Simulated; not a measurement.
# Rh2PbMn, r2SCAN: a self-consistent calculation at fixed positions

Program: an electronic-structure code (development build), plane waves with its own PAW datasets. The cell is disordered. It was generated, and needn't be a real material.

## Input

Lengths are in Å, energies in eV and positions fractional. Keys for the starting density, mixing and convergence are left out.

```yaml
crystal:
  lattice:
    - [3.301269, 0.386561, -0.115333]
    - [0.19695, 3.99467, 0.250303]
    - [0.02874, 0.037428, 4.844705]
  atoms:
    - { symbol: Rh, position: [0.104702, 0.210797, 0.828154] }
    - { symbol: Rh, position: [0.67501, 0.801625, 0.618039] }
    - { symbol: Pb, position: [0.988125, 0.257007, 0.324941] }
    - { symbol: Mn, position: [0.400496, 0.704561, 0.142791] }
kpoints:
  mp_grid: { grid: [6, 5, 4], shift: [0.5, 0.5, 0.0] }
magnetization:
  spin_polarized: false
scf:
  occupations: { method: fermi_dirac }
  lower_state_search: "off"
hamiltonian:
  pseudopotentials: { kind: paw }
  xc: r2scan
basis:
  ecutwfc: 500
```

## Result

- Free energy: -28651.1870 eV per cell, -7162.7967 eV per atom (its zero depends on the PAW datasets)
- Energy extrapolated to zero smearing: -28651.0733 eV per cell
- Valence electrons: 63
- k-points at the start of the run: 60
- Spin: not polarised

Electrons near each atom are the smooth valence density's integral over a sphere (radii in Å: Rh 1.40, Pb 1.40, Mn 1.40). The spheres may overlap, only waves up to 11 Å⁻¹ are summed, and the values aren't ionic charges.

| Atom | Electrons |
|---|---|
| Rh 1 | 16.57 |
| Rh 2 | 16.39 |
| Pb 3 | 12.64 |
| Mn 4 | 14.67 |

Long-wave Fourier components of the smooth valence density, as its integral over the cell times exp(-iG·r), in electrons:

| h k l | d, Å | Re | Im |
|---|---|---|---|
| 0 0 1 | 4.829 | -0.55 | 2.40 |
| 0 1 0 | 3.943 | 3.47 | 1.72 |
| 1 0 0 | 3.279 | 3.15 | -2.62 |
| 0 1 1 | 3.175 | 0.39 | 4.57 |
| 0 1 -1 | 2.946 | -6.41 | -9.90 |
| 1 0 -1 | 2.765 | 3.67 | -17.3 |
| 1 1 0 | 2.754 | -5.76 | -23.4 |
| 1 0 1 | 2.664 | -5.56 | -8.80 |
| 0 0 2 | 2.414 | -9.37 | -5.48 |
| 1 1 1 | 2.413 | 7.37 | -18.0 |
| 1 1 -1 | 2.373 | 10.4 | 10.6 |
| 1 -1 0 | 2.339 | 8.80 | 24.7 |
| 1 -1 -1 | 2.168 | -5.09 | -10.6 |
| 0 1 2 | 2.132 | 24.0 | 6.85 |

This state isn't known to be the ground state.
